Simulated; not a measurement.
# P4Si2Mg2TiF6Zr, a composed functional: a self-consistent calculation at fixed positions

Program: an electronic-structure code (development build), plane waves with its own PAW datasets. The cell is a stack of two films. It was generated, and needn't be a real material.

## Input

Lengths are in Å, energies in eV and positions fractional. Keys for the starting density, mixing and convergence are left out.

```yaml
crystal:
  lattice:
    - [5.627307, 0.014485, 0.035316]
    - [2.827256, 5.273098, -0.036164]
    - [0.062578, -0.101559, 9.995036]
  atoms:
    - { symbol: P, position: [0.700117, 0.26939, 0.434881] }
    - { symbol: P, position: [0.693, 0.382513, 0.037957] }
    - { symbol: P, position: [0.340858, 0.977488, 0.143739] }
    - { symbol: P, position: [0.980412, 0.643152, 0.287622] }
    - { symbol: Si, position: [0.741246, 0.696996, 0.093996] }
    - { symbol: Si, position: [0.789185, 0.57019, 0.478623] }
    - { symbol: Mg, position: [0.427032, 0.329006, 0.230061] }
    - { symbol: Mg, position: [0.108715, 0.939318, 0.361793] }
    - { symbol: Ti, position: [0.817728, 0.322757, 0.6937] }
    - { symbol: F, position: [0.637694, 0.164064, 0.806004] }
    - { symbol: F, position: [0.983225, 0.518502, 0.567888] }
    - { symbol: F, position: [0.987657, 0.987992, 0.58171] }
    - { symbol: F, position: [0.613382, 0.702927, 0.803047] }
    - { symbol: F, position: [0.469228, 0.508953, 0.579924] }
    - { symbol: F, position: [0.14899, 0.164796, 0.804957] }
    - { symbol: Zr, position: [0.458299, 0.018515, 0.903627] }
kpoints:
  mp_grid: { grid: [4, 4, 2], shift: [0.0, 0.5, 0.5] }
magnetization:
  spin_polarized: false
scf:
  occupations: { method: fermi_dirac }
  lower_state_search: "off"
hamiltonian:
  pseudopotentials: { kind: paw }
  xc: { exchange: slater, correlation: pbe }
total_charge: -1
basis:
  ecutwfc: 420
```

## Result

- Free energy: -18968.7801 eV per cell, -1185.5488 eV per atom (its zero depends on the PAW datasets)
- Energy extrapolated to zero smearing: -18968.5932 eV per cell
- Valence electrons: 115
- k-points at the start of the run: 16
- Spin: not polarised

Electrons near each atom are the smooth valence density's integral over a sphere (radii in Å: P 1.39, Si 1.40, Mg 1.40, Ti 1.40, F 0.96, Zr 1.40). The spheres may overlap, only waves up to 11 Å⁻¹ are summed, and the values aren't ionic charges.

| Atom | Electrons |
|---|---|
| P 1 | 4.86 |
| P 2 | 4.50 |
| P 3 | 4.73 |
| P 4 | 4.71 |
| Si 5 | 3.91 |
| Si 6 | 6.73 |
| Mg 7 | 9.24 |
| Mg 8 | 9.24 |
| Ti 9 | 11.22 |
| F 10 | 6.77 |
| F 11 | 6.97 |
| F 12 | 6.66 |
| F 13 | 6.72 |
| F 14 | 6.68 |
| F 15 | 6.80 |
| Zr 16 | 10.91 |

Long-wave Fourier components of the smooth valence density, as its integral over the cell times exp(-iG·r), in electrons:

| h k l | d, Å | Re | Im |
|---|---|---|---|
| 0 0 1 | 9.993 | -9.53 | 15.3 |
| 0 1 0 | 5.265 | 1.99 | -16.5 |
| 0 0 2 | 4.996 | -12.6 | 2.08 |
| 1 1 0 | 4.974 | 7.99 | -10.9 |
| 1 0 0 | 4.952 | -4.66 | 10.3 |
| 0 1 -1 | 4.698 | 2.49 | -4.19 |
| 0 1 1 | 4.619 | 21.5 | -0.80 |
| 1 0 1 | 4.474 | -38.9 | -4.12 |
| 1 1 1 | 4.455 | -3.62 | -4.79 |
| 1 1 -1 | 4.450 | -37.6 | -0.66 |
| 1 0 -1 | 4.401 | -6.82 | -0.56 |
| 0 1 -2 | 3.662 | 0.46 | -9.57 |
| 0 1 2 | 3.588 | -4.71 | 33.0 |
| 1 0 2 | 3.554 | 11.3 | -4.86 |

This state isn't known to be the ground state.
